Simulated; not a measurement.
# OsHf, PBE: a self-consistent calculation at fixed positions

Program: an electronic-structure code (development build), plane waves with its own PAW datasets. The cell matches entry 1523505 of the Crystallography Open Database, at 1.019 times its volume per atom.

## Input

Lengths are in Å, energies in eV and positions fractional. Keys for the starting density, mixing and convergence are left out.

```yaml
crystal:
  lattice:
    - [3.259044, 0.0, 0.0]
    - [0.0, 3.259044, 0.0]
    - [0.0, 0.0, 3.259044]
  atoms:
    - { symbol: Os, position: [0.5, 0.5, 0.5] }
    - { symbol: Hf, position: [0.0, 0.0, 0.0] }
kpoints:
  mp_grid: { grid: [6, 6, 6], shift: [0.5, 0.5, 0.5] }
magnetization:
  spin_polarized: false
scf:
  occupations: { method: fermi_dirac }
  lower_state_search: "off"
hamiltonian:
  pseudopotentials: { kind: paw }
  xc: pbe
basis:
  ecutwfc: 420
```

## Result

- Free energy: -27107.2530 eV per cell, -13553.6265 eV per atom (its zero depends on the PAW datasets)
- Energy extrapolated to zero smearing: -27107.2498 eV per cell
- Valence electrons: 42
- k-points at the start of the run: 10
- Spin: not polarised

Electrons near each atom are the smooth valence density's integral over a sphere (radii in Å: Os 1.40, Hf 1.40). The spheres may overlap, only waves up to 11 Å⁻¹ are summed, and the values aren't ionic charges.

| Atom | Electrons |
|---|---|
| Os 1 | 14.92 |
| Hf 2 | 24.18 |

Long-wave Fourier components of the smooth valence density, as its integral over the cell times exp(-iG·r), in electrons:

| h k l | d, Å | Re | Im |
|---|---|---|---|
| 0 0 1 | 3.259 | 8.45 | 0.00 |
| 0 1 0 | 3.259 | 8.45 | 0.00 |
| 1 0 0 | 3.259 | 8.45 | 0.00 |
| 0 1 1 | 2.304 | 20.5 | 0.00 |
| 0 1 -1 | 2.304 | 20.5 | 0.00 |
| 1 0 1 | 2.304 | 20.5 | 0.00 |
| 1 0 -1 | 2.304 | 20.5 | 0.00 |
| 1 1 0 | 2.304 | 20.5 | 0.00 |
| 1 -1 0 | 2.304 | 20.5 | 0.00 |
| 1 1 1 | 1.882 | 6.81 | 0.00 |
| 1 1 -1 | 1.882 | 6.81 | 0.00 |
| 1 -1 1 | 1.882 | 6.81 | 0.00 |
| 1 -1 -1 | 1.882 | 6.81 | 0.00 |
| 0 0 2 | 1.629 | 12.2 | 0.00 |

This state isn't known to be the ground state.
